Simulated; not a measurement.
# F8Li4Cs4, r2SCAN: a self-consistent calculation at fixed positions

Program: an electronic-structure code (development build), plane waves with its own PAW datasets. The cell is strained, with displaced atoms. It was generated, and needn't be a real material.

## Input

Lengths are in Å, energies in eV and positions fractional. Keys for the starting density, mixing and convergence are left out.

```yaml
crystal:
  lattice:
    - [6.111556, -1.0e-06, -1.0e-05]
    - [3.055779, -5.918305, -7.6e-05]
    - [0.117608, -0.0001, -8.317454]
  atoms:
    - { symbol: F, position: [0.667686, 0.664217, 0.743247] }
    - { symbol: F, position: [0.341683, 0.324638, 0.244083] }
    - { symbol: Li, position: [0.453972, 0.593402, 0.631528] }
    - { symbol: Li, position: [0.952927, 0.593677, 0.860629] }
    - { symbol: Li, position: [0.541035, 0.409869, 0.367591] }
    - { symbol: Li, position: [0.023339, 0.423821, 0.139222] }
    - { symbol: Cs, position: [0.670416, 0.172103, 0.932024] }
    - { symbol: Cs, position: [0.164432, 0.175166, 0.563792] }
    - { symbol: Cs, position: [0.334143, 0.817009, 0.073029] }
    - { symbol: Cs, position: [0.850309, 0.816139, 0.430748] }
    - { symbol: F, position: [0.153525, 0.690671, 0.7506] }
    - { symbol: F, position: [0.855701, 0.305098, 0.253922] }
    - { symbol: F, position: [0.605183, 0.278219, 0.569616] }
    - { symbol: F, position: [0.129159, 0.287138, 0.920289] }
    - { symbol: F, position: [0.408071, 0.714252, 0.418037] }
    - { symbol: F, position: [0.880991, 0.710049, 0.068777] }
kpoints:
  mp_grid: { grid: [4, 3, 2], shift: [0.0, 0.0, 0.5] }
magnetization:
  spin_polarized: false
scf:
  occupations: { method: fermi_dirac, width: 0.1305 }
  lower_state_search: "off"
hamiltonian:
  pseudopotentials: { kind: paw }
  xc: r2scan
basis:
  ecutwfc: 500
```

## Result

- Free energy: -30067.1139 eV per cell, -1879.1946 eV per atom (its zero depends on the PAW datasets)
- Energy extrapolated to zero smearing: -30067.1139 eV per cell
- Valence electrons: 104
- k-points at the start of the run: 12
- Spin: not polarised

Electrons near each atom are the smooth valence density's integral over a sphere (radii in Å: F 0.96, Li 1.40, Cs 1.40). The spheres may overlap, only waves up to 11 Å⁻¹ are summed, and the values aren't ionic charges.

| Atom | Electrons |
|---|---|
| F 1 | 6.73 |
| F 2 | 6.72 |
| Li 3 | 3.86 |
| Li 4 | 4.08 |
| Li 5 | 4.00 |
| Li 6 | 4.05 |
| Cs 7 | 6.68 |
| Cs 8 | 6.69 |
| Cs 9 | 6.69 |
| Cs 10 | 6.69 |
| F 11 | 6.72 |
| F 12 | 6.73 |
| F 13 | 6.74 |
| F 14 | 6.73 |
| F 15 | 6.74 |
| F 16 | 6.75 |

Long-wave Fourier components of the smooth valence density, as its integral over the cell times exp(-iG·r), in electrons:

| h k l | d, Å | Re | Im |
|---|---|---|---|
| 0 0 1 | 8.318 | -0.44 | -0.50 |
| 0 1 0 | 5.918 | -14.4 | 0.19 |
| 1 0 0 | 5.430 | 0.39 | 0.15 |
| 1 1 0 | 5.430 | -0.40 | 0.12 |
| 0 1 1 | 4.822 | -7.71 | 0.16 |
| 0 1 -1 | 4.822 | 7.14 | 0.46 |
| 1 1 1 | 4.573 | -14.3 | 0.41 |
| 1 0 1 | 4.573 | 13.0 | -0.02 |
| 1 0 -1 | 4.521 | 13.4 | -1.11 |
| 1 1 -1 | 4.521 | -12.8 | 1.61 |
| 0 0 2 | 4.159 | 0.99 | 0.48 |
| 0 1 2 | 3.403 | 12.5 | -0.02 |
| 0 1 -2 | 3.403 | 11.6 | -0.24 |
| 1 1 2 | 3.322 | -1.04 | 1.30 |

This state isn't known to be the ground state.
